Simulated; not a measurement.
# CrF6Mg, r2SCAN +U: a self-consistent calculation at fixed positions

Program: an electronic-structure code (development build), plane waves with its own PAW datasets. The cell is strained, with displaced atoms. It was generated, and needn't be a real material.

## Input

Lengths are in Å, energies in eV and positions fractional. Keys for the starting density, mixing and convergence are left out.

```yaml
crystal:
  lattice:
    - [5.135763, -0.070496, 0.002555]
    - [-2.628933, 4.408683, -0.001604]
    - [0.0429, -2.915944, 4.372253]
  atoms:
    - { symbol: Cr, position: [0.988642, 0.002598, 0.992339] }
    - { symbol: F, position: [0.224502, 0.878372, 0.749829] }
    - { symbol: F, position: [0.858324, 0.095855, 0.766572] }
    - { symbol: F, position: [0.652055, 0.519002, 0.762793] }
    - { symbol: F, position: [0.744196, 0.103491, 0.260814] }
    - { symbol: F, position: [0.125925, 0.916971, 0.258282] }
    - { symbol: F, position: [0.356706, 0.493001, 0.236322] }
    - { symbol: Mg, position: [0.505058, 0.020392, 0.505577] }
kpoints:
  mp_grid: { grid: [4, 5, 4], shift: [0.0, 0.0, 0.0] }
magnetization:
  spin_polarized: true
scf:
  occupations: { method: tetrahedron }
hamiltonian:
  pseudopotentials: { kind: paw }
  xc: r2scan
  hubbard: { projectors: atomic, sites: [{ species: Cr, l: d, u_eff: 6.38 }] }
basis:
  ecutwfc: 500
```

## Result

- Free energy: -10169.4062 eV per cell, -1271.1758 eV per atom (its zero depends on the PAW datasets)
- Valence electrons: 66
- k-points at the start of the run: 42
- Spin: collinear
- Total spin moment of the cell: about 2.0 μB

Electrons near each atom are the smooth valence density's integral over a sphere (radii in Å: Cr 1.40, F 0.96, Mg 1.40). The spheres may overlap, only waves up to 11 Å⁻¹ are summed, and the values aren't ionic charges. The spin moments are the program's own, from other spheres that don't overlap.

| Atom | Electrons | Spin moment, μB |
|---|---|---|
| Cr 1 | 14.82 | 1.75 |
| F 2 | 6.77 | -0.01 |
| F 3 | 6.79 | -0.06 |
| F 4 | 6.79 | -0.06 |
| F 5 | 6.80 | -0.01 |
| F 6 | 6.74 | -0.07 |
| F 7 | 6.74 | -0.07 |
| Mg 8 | 10.09 | 0.00 |

Eigenvalues of the Hubbard occupation matrices (spin up; spin down):

- Cr 1 3d: 0.44 0.48 0.56 0.97 0.97; 0.16 0.18 0.22 0.41 0.45

Long-wave Fourier components of the smooth valence density, as its integral over the cell times exp(-iG·r), in electrons:

| h k l | d, Å | Re | Im |
|---|---|---|---|
| 0 0 1 | 4.372 | 3.74 | 0.70 |
| 1 -1 0 | 4.240 | 5.55 | 0.10 |
| 1 0 0 | 4.151 | 4.27 | 1.67 |
| 0 1 -1 | 4.148 | 4.14 | 0.57 |
| 1 -1 1 | 3.702 | 25.3 | 1.91 |
| 1 0 -1 | 3.638 | 23.5 | -0.45 |
| 0 1 0 | 3.638 | 24.8 | -0.56 |
| 1 -1 -1 | 2.645 | 9.84 | 2.21 |
| 1 0 1 | 2.625 | 9.00 | 1.62 |
| 0 1 -2 | 2.623 | 8.03 | -3.83 |
| 2 -1 0 | 2.567 | 2.20 | -0.37 |
| 1 -2 1 | 2.566 | 0.27 | 1.53 |
| 1 1 -1 | 2.505 | 2.39 | -1.34 |
| 1 -1 2 | 2.265 | -0.84 | 1.13 |

This state isn't known to be the ground state.
